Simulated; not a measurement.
# VPrF3, PBE: a self-consistent calculation at fixed positions

Program: an electronic-structure code (development build), plane waves with its own PAW datasets. The cell is a known structure type with other elements put in, then strained and with its atoms displaced. It was generated, and needn't be a real material.

## Input

Lengths are in Å, energies in eV and positions fractional. Keys for the starting density, mixing and convergence are left out.

```yaml
crystal:
  lattice:
    - [4.052116, -0.002231, -0.003384]
    - [-0.002231, 4.055523, -0.000599]
    - [-0.003384, -0.000599, 4.057528]
  atoms:
    - { symbol: V, position: [0.502989, 0.513024, 0.488695] }
    - { symbol: Pr, position: [0.010511, 0.981399, 0.999242] }
    - { symbol: F, position: [0.486005, 0.511411, 0.021699] }
    - { symbol: F, position: [0.999376, 0.489457, 0.502122] }
    - { symbol: F, position: [0.455026, 0.003178, 0.457735] }
kpoints:
  mp_grid: { grid: [5, 5, 5], shift: [0.5, 0.0, 0.0] }
magnetization:
  spin_polarized: false
scf:
  occupations: { method: fermi_dirac }
  lower_state_search: "off"
hamiltonian:
  pseudopotentials: { kind: paw }
  xc: pbe
basis:
  ecutwfc: 420
```

## Result

- Free energy: -12272.4810 eV per cell, -2454.4962 eV per atom (its zero depends on the PAW datasets)
- Energy extrapolated to zero smearing: -12272.1921 eV per cell
- Valence electrons: 47
- k-points at the start of the run: 63
- Spin: not polarised

Electrons near each atom are the smooth valence density's integral over a sphere (radii in Å: V 1.40, Pr 1.40, F 0.96). The spheres may overlap, only waves up to 11 Å⁻¹ are summed, and the values aren't ionic charges.

| Atom | Electrons |
|---|---|
| V 1 | 12.82 |
| Pr 2 | 10.51 |
| F 3 | 6.76 |
| F 4 | 6.74 |
| F 5 | 6.75 |

Long-wave Fourier components of the smooth valence density, as its integral over the cell times exp(-iG·r), in electrons:

| h k l | d, Å | Re | Im |
|---|---|---|---|
| 0 0 1 | 4.058 | -7.96 | -2.99 |
| 0 1 0 | 4.056 | -8.10 | 1.69 |
| 1 0 0 | 4.052 | -7.91 | -2.52 |
| 1 0 -1 | 2.870 | 8.34 | -2.30 |
| 0 1 -1 | 2.869 | 8.33 | 0.90 |
| 1 -1 0 | 2.868 | 8.33 | -0.87 |
| 0 1 1 | 2.868 | 8.47 | 0.66 |
| 1 1 0 | 2.865 | 8.35 | -2.20 |
| 1 0 1 | 2.865 | 7.43 | 3.14 |
| 1 -1 -1 | 2.343 | 10.4 | 0.65 |
| 1 1 -1 | 2.342 | 10.8 | 2.46 |
| 1 -1 1 | 2.341 | 9.94 | 0.62 |
| 1 1 1 | 2.339 | 10.0 | 2.44 |
| 0 0 2 | 2.029 | 19.9 | 1.73 |

This state isn't known to be the ground state.
